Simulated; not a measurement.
# MoB2, r2SCAN: a self-consistent calculation at fixed positions

Program: an electronic-structure code (development build), plane waves with its own PAW datasets. The cell is a slab in vacuum. It was generated, and needn't be a real material.

## Input

Lengths are in Å, energies in eV and positions fractional. Keys for the starting density, mixing and convergence are left out.

```yaml
crystal:
  lattice:
    - [2.981971, 0.0, 0.0]
    - [-0.030775, 2.984992, 0.0]
    - [0.0, 0.0, 10.383528]
  atoms:
    - { symbol: Mo, position: [0.067682, 0.091262, 0.042803] }
    - { symbol: B, position: [0.487847, 0.601315, 0.116528] }
    - { symbol: B, position: [0.505853, 0.081915, 0.21076] }
kpoints:
  mp_grid: { grid: [6, 6, 1], shift: [0.5, 0.5, 0.0] }
magnetization:
  spin_polarized: false
scf:
  occupations: { method: fermi_dirac }
  lower_state_search: "off"
hamiltonian:
  pseudopotentials: { kind: paw }
  xc: r2scan
basis:
  ecutwfc: 500
```

## Result

- Free energy: -5276.9951 eV per cell, -1758.9984 eV per atom (its zero depends on the PAW datasets)
- Energy extrapolated to zero smearing: -5276.9586 eV per cell
- Valence electrons: 20
- k-points at the start of the run: 18
- Spin: not polarised

Electrons near each atom are the smooth valence density's integral over a sphere (radii in Å: Mo 1.40, B 1.15). The spheres may overlap, only waves up to 11 Å⁻¹ are summed, and the values aren't ionic charges.

| Atom | Electrons |
|---|---|
| Mo 1 | 12.93 |
| B 2 | 3.36 |
| B 3 | 2.75 |

Long-wave Fourier components of the smooth valence density, as the integral over the cell of the density times exp(-iG·r), in electrons:

| h k l | d, Å | Re | Im |
|---|---|---|---|
| 0 0 1 | 10.383 | 15.5 | -8.14 |
| 0 0 2 | 5.192 | 7.87 | -9.26 |
| 0 0 3 | 3.461 | 3.91 | -6.77 |
| 0 1 0 | 2.985 | 6.31 | -3.86 |
| 1 0 0 | 2.982 | 4.20 | -3.26 |
| 0 1 1 | 2.869 | 4.29 | -5.32 |
| 0 1 -1 | 2.869 | 6.49 | -1.42 |
| 1 0 1 | 2.866 | 4.12 | -2.90 |
| 1 0 -1 | 2.866 | 5.88 | -3.17 |
| 0 0 4 | 2.596 | 2.49 | -5.24 |
| 0 1 2 | 2.588 | 2.36 | -5.03 |
| 0 1 -2 | 2.588 | 5.33 | -0.04 |
| 1 0 2 | 2.586 | 4.07 | -3.90 |
| 1 0 -2 | 2.586 | 7.21 | -0.82 |

This state isn't known to be the ground state.
